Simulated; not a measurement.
# Rb2CrNaS6, BLYP: a self-consistent calculation at fixed positions

Program: an electronic-structure code (development build), plane waves with its own PAW datasets. The cell is a known structure type with other elements put in, at an estimated volume. It was generated, and needn't be a real material.

## Input

Lengths are in Å, energies in eV and positions fractional. Keys for the starting density, mixing and convergence are left out.

```yaml
crystal:
  lattice:
    - [0.0, 4.66199083, 4.66199083]
    - [4.66199083, 0.0, 4.66199083]
    - [4.66199083, 4.66199083, 0.0]
  atoms:
    - { symbol: Rb, position: [0.25, 0.25, 0.25] }
    - { symbol: Rb, position: [0.75, 0.75, 0.75] }
    - { symbol: Cr, position: [0.0, 0.0, 0.0] }
    - { symbol: Na, position: [0.5, 0.5, 0.5] }
    - { symbol: S, position: [0.765, 0.235, 0.235] }
    - { symbol: S, position: [0.235, 0.765, 0.235] }
    - { symbol: S, position: [0.235, 0.765, 0.765] }
    - { symbol: S, position: [0.765, 0.235, 0.765] }
    - { symbol: S, position: [0.235, 0.235, 0.765] }
    - { symbol: S, position: [0.765, 0.765, 0.235] }
kpoints:
  mp_grid: { grid: [4, 4, 4], shift: [0.0, 0.0, 0.0] }
magnetization:
  spin_polarized: false
scf:
  occupations: { method: tetrahedron }
  lower_state_search: "off"
hamiltonian:
  pseudopotentials: { kind: paw }
  xc: blyp
basis:
  ecutwfc: 420
```

## Result

- Free energy: -16874.9642 eV per cell, -1687.4964 eV per atom (its zero depends on the PAW datasets)
- Valence electrons: 77
- k-points at the start of the run: 8
- Spin: not polarised

Electrons near each atom are the smooth valence density's integral over a sphere (radii in Å: Rb 1.40, Cr 1.40, Na 1.40, S 1.32). The spheres may overlap, only waves up to 11 Å⁻¹ are summed, and the values aren't ionic charges.

| Atom | Electrons |
|---|---|
| Rb 1 | 7.52 |
| Rb 2 | 7.52 |
| Cr 3 | 14.43 |
| Na 4 | 8.81 |
| S 5 | 5.29 |
| S 6 | 5.29 |
| S 7 | 5.29 |
| S 8 | 5.29 |
| S 9 | 5.29 |
| S 10 | 5.29 |

Long-wave Fourier components of the smooth valence density, as its integral over the cell times exp(-iG·r), in electrons:

| h k l | d, Å | Re | Im |
|---|---|---|---|
| 0 0 1 | 5.383 | 6.70 | 0.00 |
| 0 1 0 | 5.383 | 6.70 | 0.00 |
| 1 0 0 | 5.383 | 6.70 | 0.00 |
| 1 1 1 | 5.383 | 6.70 | 0.00 |
| 0 1 1 | 4.662 | 15.4 | 0.00 |
| 1 0 1 | 4.662 | 15.4 | 0.00 |
| 1 1 0 | 4.662 | 15.4 | 0.00 |
| 0 1 -1 | 3.296 | 20.2 | 0.00 |
| 1 0 -1 | 3.296 | 20.2 | 0.00 |
| 1 1 2 | 3.296 | 20.2 | 0.00 |
| 1 2 1 | 3.296 | 20.2 | 0.00 |
| 1 -1 0 | 3.296 | 20.2 | 0.00 |
| 2 1 1 | 3.296 | 20.2 | 0.00 |
| 0 1 2 | 2.811 | 2.06 | 0.00 |

This state isn't known to be the ground state.
